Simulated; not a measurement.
# Fe2TiGa, r2SCAN: a self-consistent calculation at fixed positions

Program: an electronic-structure code (development build), plane waves with its own PAW datasets. The cell is a known structure type with other elements put in, then strained and with its atoms displaced. It was generated, and needn't be a real material.

## Input

Lengths are in Å, energies in eV and positions fractional. Keys for the starting density, mixing and convergence are left out.

```yaml
crystal:
  lattice:
    - [-5.2e-05, 2.940779, 2.948132]
    - [2.926308, 0.006542, 2.941539]
    - [2.987565, 2.995443, -0.054716]
  atoms:
    - { symbol: Fe, position: [0.251467, 0.257288, 0.275919] }
    - { symbol: Fe, position: [0.755342, 0.744866, 0.76142] }
    - { symbol: Ti, position: [0.946425, 0.000989, 0.017826] }
    - { symbol: Ga, position: [0.516905, 0.50021, 0.50239] }
kpoints:
  mp_grid: { grid: [5, 5, 5], shift: [0.0, 0.5, 0.5] }
magnetization:
  spin_polarized: false
scf:
  occupations: { method: fermi_dirac, width: 0.0244 }
  lower_state_search: "off"
hamiltonian:
  pseudopotentials: { kind: paw }
  xc: r2scan
basis:
  ecutwfc: 500
```

## Result

- Free energy: -15266.5290 eV per cell, -3816.6322 eV per atom (its zero depends on the PAW datasets)
- Energy extrapolated to zero smearing: -15266.5251 eV per cell
- Valence electrons: 57
- k-points at the start of the run: 63
- Spin: not polarised

Electrons near each atom are the smooth valence density's integral over a sphere (radii in Å: Fe 1.40, Ti 1.40, Ga 1.40). The spheres may overlap, only waves up to 11 Å⁻¹ are summed, and the values aren't ionic charges.

| Atom | Electrons |
|---|---|
| Fe 1 | 15.99 |
| Fe 2 | 15.99 |
| Ti 3 | 11.20 |
| Ga 4 | 12.51 |

Long-wave Fourier components of the smooth valence density, as the integral over the cell of the density times exp(-iG·r), in electrons:

| h k l | d, Å | Re | Im |
|---|---|---|---|
| 0 0 1 | 3.489 | -2.87 | -0.63 |
| 1 1 1 | 3.404 | -0.06 | 2.69 |
| 1 0 0 | 3.404 | -1.82 | 3.70 |
| 0 1 0 | 3.394 | -2.68 | -0.03 |
| 1 1 0 | 2.971 | -6.99 | 2.05 |
| 1 0 1 | 2.964 | -6.56 | 3.70 |
| 0 1 1 | 2.956 | -6.32 | 1.82 |
| 1 0 -1 | 2.117 | 29.4 | 3.24 |
| 0 1 -1 | 2.115 | 29.8 | 2.59 |
| 1 1 2 | 2.115 | 29.2 | -5.01 |
| 2 1 1 | 2.082 | 28.3 | -1.87 |
| 1 2 1 | 2.075 | 28.9 | -2.44 |
| 1 -1 0 | 2.072 | 29.0 | 0.67 |
| 1 1 -1 | 1.812 | -2.33 | 2.43 |

This state isn't known to be the ground state. Spin polarisation was switched off, and a magnetic state may lie much lower.
